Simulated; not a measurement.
# Au2Zr4, r2SCAN: a self-consistent calculation at fixed positions

Program: an electronic-structure code (development build), plane waves with its own PAW datasets. The cell is a known structure type with other elements put in, at an estimated volume. It was generated, and needn't be a real material.

## Input

Lengths are in Å, energies in eV and positions fractional. Keys for the starting density, mixing and convergence are left out.

```yaml
crystal:
  lattice:
    - [-3.320548, 3.320548, 2.910225]
    - [3.320548, -3.320548, 2.910225]
    - [3.320548, 3.320548, -2.910225]
  atoms:
    - { symbol: Au, position: [0.25, 0.25, 0.0] }
    - { symbol: Au, position: [0.75, 0.75, 0.0] }
    - { symbol: Zr, position: [0.6728, 0.1728, 0.8456] }
    - { symbol: Zr, position: [0.1728, 0.3272, 0.5] }
    - { symbol: Zr, position: [0.3272, 0.8272, 0.1544] }
    - { symbol: Zr, position: [0.8272, 0.6728, 0.5] }
kpoints:
  mp_grid: { grid: [4, 4, 4], shift: [0.5, 0.5, 0.5] }
magnetization:
  spin_polarized: false
scf:
  occupations: { method: methfessel_paxton, width: 0.078 }
  lower_state_search: "off"
hamiltonian:
  pseudopotentials: { kind: paw }
  xc: r2scan
basis:
  ecutwfc: 500
```

## Result

- Free energy: -43108.9181 eV per cell, -7184.8197 eV per atom (its zero depends on the PAW datasets)
- Energy extrapolated to zero smearing: -43108.9168 eV per cell
- Valence electrons: 86
- k-points at the start of the run: 11
- Spin: not polarised

Electrons near each atom are the smooth valence density's integral over a sphere (radii in Å: Au 1.40, Zr 1.40). The spheres may overlap, only waves up to 11 Å⁻¹ are summed, and the values aren't ionic charges.

| Atom | Electrons |
|---|---|
| Au 1 | 18.20 |
| Au 2 | 18.20 |
| Zr 3 | 9.93 |
| Zr 4 | 9.93 |
| Zr 5 | 9.93 |
| Zr 6 | 9.93 |

Long-wave Fourier components of the smooth valence density, as the integral over the cell of the density times exp(-iG·r), in electrons:

| h k l | d, Å | Re | Im |
|---|---|---|---|
| 0 0 1 | 4.696 | 23.2 | 0.00 |
| 1 -1 0 | 4.696 | 23.2 | 0.00 |
| 1 -1 -1 | 3.321 | 10.5 | 0.00 |
| 1 -1 1 | 3.321 | 10.5 | 0.00 |
| 1 1 -1 | 2.910 | -0.44 | 0.00 |
| 0 1 1 | 2.646 | 14.5 | 0.00 |
| 0 1 -2 | 2.646 | -14.5 | 0.00 |
| 1 0 1 | 2.646 | -14.5 | 0.00 |
| 1 0 -2 | 2.646 | 14.5 | 0.00 |
| 1 -2 0 | 2.646 | -14.5 | 0.00 |
| 1 -2 1 | 2.646 | 14.5 | 0.00 |
| 2 -1 0 | 2.646 | 14.5 | 0.00 |
| 2 -1 -1 | 2.646 | -14.5 | 0.00 |
| 0 2 -1 | 2.474 | -23.0 | 0.00 |

This state isn't known to be the ground state.
